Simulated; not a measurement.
# Y8Hg8, RPBE: a self-consistent calculation at fixed positions

Program: an electronic-structure code (development build), plane waves with its own PAW datasets. The cell is disordered. It was generated, and needn't be a real material.

## Input

Lengths are in Å, energies in eV and positions fractional. Keys for the starting density, mixing and convergence are left out.

```yaml
crystal:
  lattice:
    - [7.784066, 0.226644, -0.728885]
    - [-0.392898, 6.627525, -1.062523]
    - [-1.027323, -0.691031, 8.010384]
  atoms:
    - { symbol: "Y", position: [0.622559, 0.649776, 0.019914] }
    - { symbol: "Y", position: [0.66944, 0.470525, 0.355833] }
    - { symbol: "Y", position: [0.491181, 0.794153, 0.660985] }
    - { symbol: "Y", position: [0.187254, 0.184556, 0.800335] }
    - { symbol: "Y", position: [0.115212, 0.526274, 0.493393] }
    - { symbol: "Y", position: [0.467257, 0.243491, 0.572911] }
    - { symbol: "Y", position: [0.222801, 0.750473, 0.908091] }
    - { symbol: "Y", position: [0.858978, 0.467178, 0.750525] }
    - { symbol: Hg, position: [0.917868, 0.217165, 0.195906] }
    - { symbol: Hg, position: [0.861995, 0.920905, 0.712009] }
    - { symbol: Hg, position: [0.178399, 0.928626, 0.429277] }
    - { symbol: Hg, position: [0.679736, 0.210839, 0.917077] }
    - { symbol: Hg, position: [0.97516, 0.836184, 0.122787] }
    - { symbol: Hg, position: [0.459163, 0.831225, 0.305813] }
    - { symbol: Hg, position: [0.82497, 0.879112, 0.380269] }
    - { symbol: Hg, position: [0.425373, 0.122053, 0.14358] }
kpoints:
  mp_grid: { grid: [3, 3, 3], shift: [0.0, 0.0, 0.5] }
magnetization:
  spin_polarized: false
scf:
  occupations: { method: cold, width: 0.2106 }
  lower_state_search: "off"
hamiltonian:
  pseudopotentials: { kind: paw }
  xc: rpbe
basis:
  ecutwfc: 420
```

## Result

- Free energy: -141462.2786 eV per cell, -8841.3924 eV per atom (its zero depends on the PAW datasets)
- Energy extrapolated to zero smearing: -141462.2761 eV per cell
- Valence electrons: 248
- k-points at the start of the run: 14
- Spin: not polarised

Electrons near each atom are the smooth valence density's integral over a sphere (radii in Å: Y 1.40, Hg 1.40). The spheres may overlap, only waves up to 11 Å⁻¹ are summed, and the values aren't ionic charges.

| Atom | Electrons |
|---|---|
| Y 1 | 9.04 |
| Y 2 | 9.04 |
| Y 3 | 9.04 |
| Y 4 | 8.92 |
| Y 5 | 8.95 |
| Y 6 | 9.02 |
| Y 7 | 9.03 |
| Y 8 | 9.03 |
| Hg 9 | 18.81 |
| Hg 10 | 18.79 |
| Hg 11 | 18.93 |
| Hg 12 | 18.82 |
| Hg 13 | 18.96 |
| Hg 14 | 18.94 |
| Hg 15 | 18.89 |
| Hg 16 | 18.76 |

Long-wave Fourier components of the smooth valence density, as its integral over the cell times exp(-iG·r), in electrons:

| h k l | d, Å | Re | Im |
|---|---|---|---|
| 0 0 1 | 7.670 | -2.64 | -28.3 |
| 1 0 0 | 7.610 | 8.44 | 24.9 |
| 0 1 0 | 6.523 | 58.0 | 18.0 |
| 1 0 -1 | 6.159 | 0.13 | 11.7 |
| 0 1 -1 | 5.696 | -14.4 | -4.04 |
| 1 -1 0 | 5.133 | -0.33 | -18.1 |
| 1 0 1 | 4.870 | -7.89 | 15.6 |
| 1 1 -1 | 4.822 | 27.3 | 6.31 |
| 1 1 0 | 4.790 | 15.5 | 4.59 |
| 0 1 1 | 4.464 | 7.99 | -43.3 |
| 1 -1 1 | 4.337 | -18.1 | -5.55 |
| 1 -1 -1 | 4.199 | -8.31 | -8.59 |
| 0 0 2 | 3.835 | -18.1 | 7.18 |
| 2 0 0 | 3.805 | 11.5 | 24.1 |

This state isn't known to be the ground state.
